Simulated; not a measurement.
# Mo5Si10, PBE: a self-consistent calculation at fixed positions

Program: an electronic-structure code (development build), plane waves with its own PAW datasets. The cell is a slab in vacuum. It was generated, and needn't be a real material.

## Input

Lengths are in Å, energies in eV and positions fractional. Keys for the starting density, mixing and convergence are left out.

```yaml
crystal:
  lattice:
    - [6.288144, 0.0, 0.0]
    - [0.128775, -3.760872, 0.0]
    - [0.0, 0.0, 19.659729]
  atoms:
    - { symbol: Mo, position: [0.741092, 0.985607, 0.060415] }
    - { symbol: Mo, position: [0.242602, 0.961447, 0.129054] }
    - { symbol: Mo, position: [0.72852, 0.070888, 0.227794] }
    - { symbol: Mo, position: [0.205696, 0.035254, 0.322573] }
    - { symbol: Mo, position: [0.719243, 0.992456, 0.411789] }
    - { symbol: Si, position: [0.036275, 0.476673, 0.042421] }
    - { symbol: Si, position: [0.566726, 0.535924, 0.144414] }
    - { symbol: Si, position: [0.087418, 0.529879, 0.225016] }
    - { symbol: Si, position: [0.533191, 0.542188, 0.335984] }
    - { symbol: Si, position: [0.051257, 0.548773, 0.410395] }
    - { symbol: Si, position: [0.419796, 0.502702, 0.042542] }
    - { symbol: Si, position: [0.868504, 0.53874, 0.138393] }
    - { symbol: Si, position: [0.365472, 0.512383, 0.213577] }
    - { symbol: Si, position: [0.889439, 0.553047, 0.321114] }
    - { symbol: Si, position: [0.335783, 0.510357, 0.417235] }
kpoints:
  mp_grid: { grid: [3, 5, 1], shift: [0.0, 0.5, 0.0] }
magnetization:
  spin_polarized: false
scf:
  occupations: { method: fermi_dirac }
  lower_state_search: "off"
hamiltonian:
  pseudopotentials: { kind: paw }
  xc: pbe
basis:
  ecutwfc: 420
```

## Result

- Free energy: -31117.1890 eV per cell, -2074.4793 eV per atom (its zero depends on the PAW datasets)
- Energy extrapolated to zero smearing: -31116.9386 eV per cell
- Valence electrons: 110
- k-points at the start of the run: 8
- Spin: not polarised

Electrons near each atom are the smooth valence density's integral over a sphere (radii in Å: Mo 1.40, Si 1.40). The spheres may overlap, only waves up to 11 Å⁻¹ are summed, and the values aren't ionic charges.

| Atom | Electrons |
|---|---|
| Mo 1 | 12.64 |
| Mo 2 | 12.66 |
| Mo 3 | 12.53 |
| Mo 4 | 12.59 |
| Mo 5 | 12.44 |
| Si 6 | 3.54 |
| Si 7 | 4.87 |
| Si 8 | 4.49 |
| Si 9 | 3.95 |
| Si 10 | 4.29 |
| Si 11 | 3.49 |
| Si 12 | 4.59 |
| Si 13 | 4.74 |
| Si 14 | 4.15 |
| Si 15 | 4.15 |

Long-wave Fourier components of the smooth valence density, as its integral over the cell times exp(-iG·r), in electrons:

| h k l | d, Å | Re | Im |
|---|---|---|---|
| 0 0 1 | 19.660 | 9.98 | -74.8 |
| 0 0 2 | 9.830 | -8.45 | -4.70 |
| 0 0 3 | 6.553 | 5.77 | -25.2 |
| 1 0 0 | 6.285 | 0.13 | 8.54 |
| 1 0 1 | 5.986 | 1.45 | 0.22 |
| 1 0 -1 | 5.986 | -2.83 | 1.56 |
| 1 0 2 | 5.295 | -1.63 | 9.46 |
| 1 0 -2 | 5.295 | -1.52 | 5.77 |
| 0 0 4 | 4.915 | -14.1 | -5.16 |
| 1 0 3 | 4.536 | 8.23 | 0.71 |
| 1 0 -3 | 4.536 | -1.77 | -2.28 |
| 0 0 5 | 3.932 | 3.09 | -6.69 |
| 1 0 4 | 3.872 | -7.77 | 6.89 |
| 1 0 -4 | 3.872 | 7.70 | 15.1 |

This state isn't known to be the ground state.
